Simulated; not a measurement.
# Zn2W2O8, a composed functional: a self-consistent calculation at fixed positions

Program: an electronic-structure code (development build), plane waves with its own PAW datasets. The cell is strained, with displaced atoms. It was generated, and needn't be a real material.

## Input

Lengths are in Å, energies in eV and positions fractional. Keys for the starting density, mixing and convergence are left out.

```yaml
crystal:
  lattice:
    - [4.65513123, -0.00252177, 0.00355165]
    - [-0.00307378, 5.79660485, 0.02954243]
    - [-0.05022156, 0.02547293, 4.94155407]
  atoms:
    - { symbol: Zn, position: [0.49954876, 0.68395524, 0.24603564] }
    - { symbol: Zn, position: [0.49317269, 0.31531855, 0.74247538] }
    - { symbol: W, position: [0.01062331, 0.17230834, 0.26229355] }
    - { symbol: W, position: [0.00771704, 0.82526784, 0.74135934] }
    - { symbol: O, position: [0.23716177, 0.35670675, 0.39872383] }
    - { symbol: O, position: [0.75645389, 0.3554152, 0.11783652] }
    - { symbol: O, position: [0.75507745, 0.64153212, 0.61368607] }
    - { symbol: O, position: [0.2520368, 0.64358991, 0.88840432] }
    - { symbol: O, position: [0.19708902, 0.89306587, 0.47109944] }
    - { symbol: O, position: [0.80240774, 0.88633104, 0.02768684] }
    - { symbol: O, position: [0.80879369, 0.10780548, 0.52700206] }
    - { symbol: O, position: [0.1881678, 0.10395504, 0.97486487] }
kpoints:
  mp_grid: { grid: [4, 3, 4], shift: [0.5, 0.5, 0.5] }
magnetization:
  spin_polarized: false
scf:
  occupations: { method: fermi_dirac }
  lower_state_search: "off"
hamiltonian:
  pseudopotentials: { kind: paw }
  xc: { exchange: { rpbe: 0.86, b88: 0.14 }, correlation: pbe }
basis:
  ecutwfc: 420
```

## Result

- Free energy: -32001.6518 eV per cell, -2666.8043 eV per atom (its zero depends on the PAW datasets)
- Energy extrapolated to zero smearing: -32001.6518 eV per cell
- Valence electrons: 100
- k-points at the start of the run: 24
- Spin: not polarised

Electrons near each atom are the smooth valence density's integral over a sphere (radii in Å: Zn 1.40, W 1.40, O 0.95). The spheres may overlap, only waves up to 11 Å⁻¹ are summed, and the values aren't ionic charges.

| Atom | Electrons |
|---|---|
| Zn 1 | 11.06 |
| Zn 2 | 11.02 |
| W 3 | 15.62 |
| W 4 | 15.32 |
| O 5 | 5.99 |
| O 6 | 5.84 |
| O 7 | 5.88 |
| O 8 | 5.90 |
| O 9 | 6.09 |
| O 10 | 5.92 |
| O 11 | 6.07 |
| O 12 | 5.99 |

Long-wave Fourier components of the smooth valence density, as its integral over the cell times exp(-iG·r), in electrons:

| h k l | d, Å | Re | Im |
|---|---|---|---|
| 0 1 0 | 5.796 | 5.42 | 0.25 |
| 0 0 1 | 4.941 | -1.79 | 0.01 |
| 1 0 0 | 4.655 | 8.57 | -1.46 |
| 0 1 1 | 3.780 | -6.99 | 1.06 |
| 0 1 -1 | 3.741 | 6.43 | 1.65 |
| 1 -1 0 | 3.631 | 20.5 | 0.07 |
| 1 1 0 | 3.628 | 19.6 | -1.02 |
| 1 0 -1 | 3.404 | -1.62 | 0.57 |
| 1 0 1 | 3.373 | -0.62 | 0.08 |
| 1 -1 -1 | 2.946 | -27.4 | 0.38 |
| 1 1 -1 | 2.925 | 27.5 | -0.59 |
| 1 1 1 | 2.923 | -27.5 | -0.24 |
| 1 -1 1 | 2.907 | 25.9 | 0.30 |
| 0 2 0 | 2.898 | -19.5 | -0.11 |

This state isn't known to be the ground state.
